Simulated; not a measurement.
# Pd2K2O4, r2SCANh: a self-consistent calculation at fixed positions

Program: an electronic-structure code (development build), plane waves with its own PAW datasets. The cell is a known structure type with other elements put in, at an estimated volume. It was generated, and needn't be a real material.

## Input

Lengths are in Å, energies in eV and positions fractional. Keys for the starting density, mixing and convergence are left out.

```yaml
crystal:
  lattice:
    - [0.0, 3.877898, 3.877898]
    - [3.877898, 0.0, 3.877898]
    - [3.877898, 3.877898, 0.0]
  atoms:
    - { symbol: Pd, position: [0.125, 0.125, 0.125] }
    - { symbol: Pd, position: [0.875, 0.875, 0.875] }
    - { symbol: K, position: [0.375, 0.375, 0.375] }
    - { symbol: K, position: [0.625, 0.625, 0.625] }
    - { symbol: O, position: [0.0, 0.0, 0.0] }
    - { symbol: O, position: [0.5, 0.0, 0.0] }
    - { symbol: O, position: [0.0, 0.0, 0.5] }
    - { symbol: O, position: [0.0, 0.5, 0.0] }
kpoints:
  mp_grid: { grid: [2, 2, 2], shift: [0, 0, 0] }
magnetization:
  spin_polarized: false
scf:
  occupations: { method: fermi_dirac }
hamiltonian:
  pseudopotentials: { kind: paw }
  xc: r2scanh
basis:
  ecutwfc: 500
```

## Result

The hybrid ran on the mesh above. Its free energy and density were then corrected to a 4×4×4 mesh, by adding the change that an r2SCAN run showed between the two meshes.

- Free energy: -19310.8065 eV per cell, -2413.8508 eV per atom (its zero depends on the PAW datasets)
- Valence electrons: 78
- k-points at the start of the run: 3
- Spin: not polarised

Electrons near each atom are the smooth valence density's integral over a sphere (radii in Å: Pd 1.40, K 1.40, O 0.95). The spheres may overlap, only waves up to 11 Å⁻¹ are summed, and the values aren't ionic charges.

| Atom | Electrons |
|---|---|
| Pd 1 | 20.40 |
| Pd 2 | 20.40 |
| K 3 | 7.83 |
| K 4 | 7.83 |
| O 5 | 6.16 |
| O 6 | 6.16 |
| O 7 | 6.16 |
| O 8 | 6.16 |

Long-wave Fourier components of the smooth valence density, as its integral over the cell times exp(-iG·r), in electrons:

| h k l | d, Å | Re | Im |
|---|---|---|---|
| 1 1 1 | 4.478 | -21.9 | 0.00 |
| 0 0 1 | 4.478 | 21.9 | 0.00 |
| 0 1 0 | 4.478 | 21.9 | 0.00 |
| 1 0 0 | 4.478 | 21.9 | 0.00 |
| 1 2 1 | 2.742 | -30.5 | 0.00 |
| 2 1 1 | 2.742 | -30.5 | 0.00 |
| 0 1 -1 | 2.742 | 30.5 | 0.00 |
| 1 0 -1 | 2.742 | 30.5 | 0.00 |
| 1 1 2 | 2.742 | -30.5 | 0.00 |
| 1 -1 0 | 2.742 | 30.5 | 0.00 |
| 0 1 2 | 2.338 | -0.06 | 0.00 |
| 0 2 1 | 2.338 | -0.06 | 0.00 |
| 1 0 2 | 2.338 | -0.06 | 0.00 |
| 1 2 0 | 2.338 | -0.06 | 0.00 |

This state isn't known to be the ground state.
